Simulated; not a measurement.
# ClI2NLi6, LC-ωPBE: a self-consistent calculation at fixed positions

Program: an electronic-structure code (development build), plane waves with its own PAW datasets. The cell is a known structure type with other elements put in, at an estimated volume. It was generated, and needn't be a real material.

## Input

Lengths are in Å, energies in eV and positions fractional. Keys for the starting density, mixing and convergence are left out.

```yaml
crystal:
  lattice:
    - [0.0, 4.561029, 4.561029]
    - [4.561029, 0.0, 4.561029]
    - [4.561029, 4.561029, 0.0]
  atoms:
    - { symbol: Cl, position: [0.0, 0.0, 0.0] }
    - { symbol: I, position: [0.75, 0.75, 0.75] }
    - { symbol: I, position: [0.25, 0.25, 0.25] }
    - { symbol: "N", position: [0.5, 0.5, 0.5] }
    - { symbol: Li, position: [0.6834, 0.3166, 0.6834] }
    - { symbol: Li, position: [0.6834, 0.3166, 0.3166] }
    - { symbol: Li, position: [0.3166, 0.6834, 0.3166] }
    - { symbol: Li, position: [0.3166, 0.6834, 0.6834] }
    - { symbol: Li, position: [0.6834, 0.6834, 0.3166] }
    - { symbol: Li, position: [0.3166, 0.3166, 0.6834] }
kpoints:
  mp_grid: { grid: [2, 2, 2], shift: [0, 0, 0] }
magnetization:
  spin_polarized: false
scf:
  occupations: { method: fermi_dirac }
hamiltonian:
  pseudopotentials: { kind: paw }
  xc: lc_wpbe
basis:
  ecutwfc: 420
```

## Result

The hybrid ran on the mesh above. Its free energy and density were then corrected to a 4×4×4 mesh, by adding the change that a PBE run showed between the two meshes.

- Free energy: -17726.2670 eV per cell, -1772.6267 eV per atom (its zero depends on the PAW datasets)
- Valence electrons: 64
- k-points at the start of the run: 3
- Spin: not polarised

Electrons near each atom are the smooth valence density's integral over a sphere (radii in Å: Cl 1.28, I 1.40, N 1.02, Li 1.40). The spheres may overlap, only waves up to 11 Å⁻¹ are summed, and the values aren't ionic charges.

| Atom | Electrons |
|---|---|
| Cl 1 | 6.22 |
| I 2 | 15.15 |
| I 3 | 15.15 |
| N 4 | 5.25 |
| Li 5 | 3.57 |
| Li 6 | 3.57 |
| Li 7 | 3.57 |
| Li 8 | 3.57 |
| Li 9 | 3.57 |
| Li 10 | 3.57 |

Long-wave Fourier components of the smooth valence density, as its integral over the cell times exp(-iG·r), in electrons:

| h k l | d, Å | Re | Im |
|---|---|---|---|
| 0 1 0 | 5.267 | -4.99 | 0.00 |
| 1 0 0 | 5.267 | -4.99 | 0.00 |
| 1 1 1 | 5.267 | -4.99 | 0.00 |
| 0 0 1 | 5.267 | -4.99 | 0.00 |
| 0 1 1 | 4.561 | -10.6 | 0.00 |
| 1 0 1 | 4.561 | -10.6 | 0.00 |
| 1 1 0 | 4.561 | -10.6 | 0.00 |
| 0 1 -1 | 3.225 | 28.3 | 0.00 |
| 1 0 -1 | 3.225 | 28.3 | 0.00 |
| 1 1 2 | 3.225 | 28.3 | 0.00 |
| 1 -1 0 | 3.225 | 28.3 | 0.00 |
| 1 2 1 | 3.225 | 28.3 | 0.00 |
| 2 1 1 | 3.225 | 28.3 | 0.00 |
| 0 1 2 | 2.750 | 0.05 | 0.00 |

This state isn't known to be the ground state.
